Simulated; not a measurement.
# Mo4S8W, PBE: a self-consistent calculation at fixed positions

Program: an electronic-structure code (development build), plane waves with its own PAW datasets. The cell is a known structure type with other elements put in, at an estimated volume. It was generated, and needn't be a real material.

## Input

Lengths are in Å, energies in eV and positions fractional. Keys for the starting density, mixing and convergence are left out.

```yaml
crystal:
  lattice:
    - [0.0, 4.862227, 4.862227]
    - [4.862227, 0.0, 4.862227]
    - [4.862227, 4.862227, 0.0]
  atoms:
    - { symbol: Mo, position: [0.3974, 0.3974, 0.3974] }
    - { symbol: Mo, position: [0.8078, 0.3974, 0.3974] }
    - { symbol: Mo, position: [0.3974, 0.3974, 0.8078] }
    - { symbol: Mo, position: [0.3974, 0.8078, 0.3974] }
    - { symbol: S, position: [0.6343, 0.6343, 0.6343] }
    - { symbol: S, position: [0.0971, 0.6343, 0.6343] }
    - { symbol: S, position: [0.6343, 0.6343, 0.0971] }
    - { symbol: S, position: [0.6343, 0.0971, 0.6343] }
    - { symbol: S, position: [0.135, 0.135, 0.135] }
    - { symbol: S, position: [0.595, 0.135, 0.135] }
    - { symbol: S, position: [0.135, 0.135, 0.595] }
    - { symbol: S, position: [0.135, 0.595, 0.135] }
    - { symbol: W, position: [0.0, 0.0, 0.0] }
kpoints:
  mp_grid: { grid: [3, 3, 3], shift: [0.0, 0.0, 0.0] }
magnetization:
  spin_polarized: false
scf:
  occupations: { method: fermi_dirac }
  lower_state_search: "off"
hamiltonian:
  pseudopotentials: { kind: paw }
  xc: pbe
basis:
  ecutwfc: 420
```

## Result

- Free energy: -37432.6217 eV per cell, -2879.4324 eV per atom (its zero depends on the PAW datasets)
- Energy extrapolated to zero smearing: -37432.4691 eV per cell
- Valence electrons: 118
- k-points at the start of the run: 4
- Spin: not polarised

Electrons near each atom are the smooth valence density's integral over a sphere (radii in Å: Mo 1.40, S 1.32, W 1.40). The spheres may overlap, only waves up to 11 Å⁻¹ are summed, and the values aren't ionic charges.

| Atom | Electrons |
|---|---|
| Mo 1 | 12.97 |
| Mo 2 | 12.97 |
| Mo 3 | 12.97 |
| Mo 4 | 12.97 |
| S 5 | 5.59 |
| S 6 | 5.59 |
| S 7 | 5.59 |
| S 8 | 5.59 |
| S 9 | 5.57 |
| S 10 | 5.57 |
| S 11 | 5.57 |
| S 12 | 5.57 |
| W 13 | 12.73 |

Long-wave Fourier components of the smooth valence density, as its integral over the cell times exp(-iG·r), in electrons:

| h k l | d, Å | Re | Im |
|---|---|---|---|
| 0 0 1 | 5.614 | -12.5 | -10.0 |
| 0 1 0 | 5.614 | -12.5 | -10.0 |
| 1 0 0 | 5.614 | -12.5 | -10.0 |
| 1 1 1 | 5.614 | -12.5 | 10.0 |
| 0 1 1 | 4.862 | 18.6 | 0.00 |
| 1 0 1 | 4.862 | 18.6 | 0.00 |
| 1 1 0 | 4.862 | 18.6 | 0.00 |
| 0 1 -1 | 3.438 | 11.5 | 0.00 |
| 1 0 -1 | 3.438 | 11.5 | 0.00 |
| 1 1 2 | 3.438 | 11.5 | 0.00 |
| 1 2 1 | 3.438 | 11.5 | 0.00 |
| 1 -1 0 | 3.438 | 11.5 | 0.00 |
| 2 1 1 | 3.438 | 11.5 | 0.00 |
| 0 1 2 | 2.932 | 13.9 | -10.2 |

This state isn't known to be the ground state.
